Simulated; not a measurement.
# BNCH6, PBE: a self-consistent calculation at fixed positions

Program: an electronic-structure code (development build), plane waves with its own PAW datasets. The system is an isolated atom, molecule or cluster in a periodic box.

## Input

Lengths are in Å, energies in eV and positions fractional. Keys for the starting density, mixing and convergence are left out.

```yaml
crystal:
  lattice:
    - [14.168804, 0.0, 0.0]
    - [0.0, 13.378097, 0.0]
    - [0.0, 0.0, 14.406394]
  atoms:
    - { symbol: B, position: [0.539933442, 0.481278731, 0.566298787] }
    - { symbol: "N", position: [0.444812295, 0.510897588, 0.517615993] }
    - { symbol: C, position: [0.455993382, 0.49200877, 0.417730654] }
    - { symbol: H, position: [0.542272317, 0.415211101, 0.614425769] }
    - { symbol: H, position: [0.607960258, 0.526240747, 0.545929428] }
    - { symbol: H, position: [0.440321781, 0.584788899, 0.527836053] }
    - { symbol: H, position: [0.472494789, 0.416857318, 0.406824047] }
    - { symbol: H, position: [0.392039742, 0.512938143, 0.385574231] }
    - { symbol: H, position: [0.513723036, 0.540079854, 0.393752309] }
kpoints:
  mp_grid: { grid: [1, 1, 1], shift: [0.0, 0.0, 0.0] }
magnetization:
  spin_polarized: false
scf:
  occupations: { method: fermi_dirac }
  lower_state_search: "off"
hamiltonian:
  pseudopotentials: { kind: paw }
  xc: pbe
basis:
  ecutwfc: 420
```

## Result

- Free energy: -885.8711 eV per cell, -98.4301 eV per atom (its zero depends on the PAW datasets)
- Energy extrapolated to zero smearing: -885.8710 eV per cell
- Valence electrons: 18
- k-points at the start of the run: 1
- Spin: not polarised

Electrons near each atom are the smooth valence density's integral over a sphere (radii in Å: B 1.15, N 1.02, C 1.06, H 0.66). The spheres may overlap, only waves up to 11 Å⁻¹ are summed, and the values aren't ionic charges.

| Atom | Electrons |
|---|---|
| B 1 | 3.37 |
| N 2 | 5.40 |
| C 3 | 4.77 |
| H 4 | 0.86 |
| H 5 | 0.82 |
| H 6 | 1.00 |
| H 7 | 0.94 |
| H 8 | 0.92 |
| H 9 | 0.88 |

Long-wave Fourier components of the smooth valence density, as its integral over the cell times exp(-iG·r), in electrons:

| h k l | d, Å | Re | Im |
|---|---|---|---|
| 0 0 1 | 14.406 | -15.9 | -0.86 |
| 1 0 0 | 14.169 | -16.4 | -2.25 |
| 0 1 0 | 13.378 | -17.1 | -0.27 |
| 1 0 1 | 10.102 | 13.2 | 2.88 |
| 1 0 -1 | 10.102 | 15.8 | 1.23 |
| 0 1 1 | 9.803 | 15.3 | 0.97 |
| 0 1 -1 | 9.803 | 14.9 | -0.81 |
| 1 1 0 | 9.727 | 15.8 | 2.51 |
| 1 -1 0 | 9.727 | 15.4 | 1.88 |
| 1 1 1 | 8.062 | -13.0 | -2.80 |
| 1 1 -1 | 8.062 | -15.1 | -1.45 |
| 1 -1 1 | 8.062 | -12.2 | -2.89 |
| 1 -1 -1 | 8.062 | -15.0 | -0.84 |
| 0 0 2 | 7.203 | 10.6 | 0.99 |

This state isn't known to be the ground state.
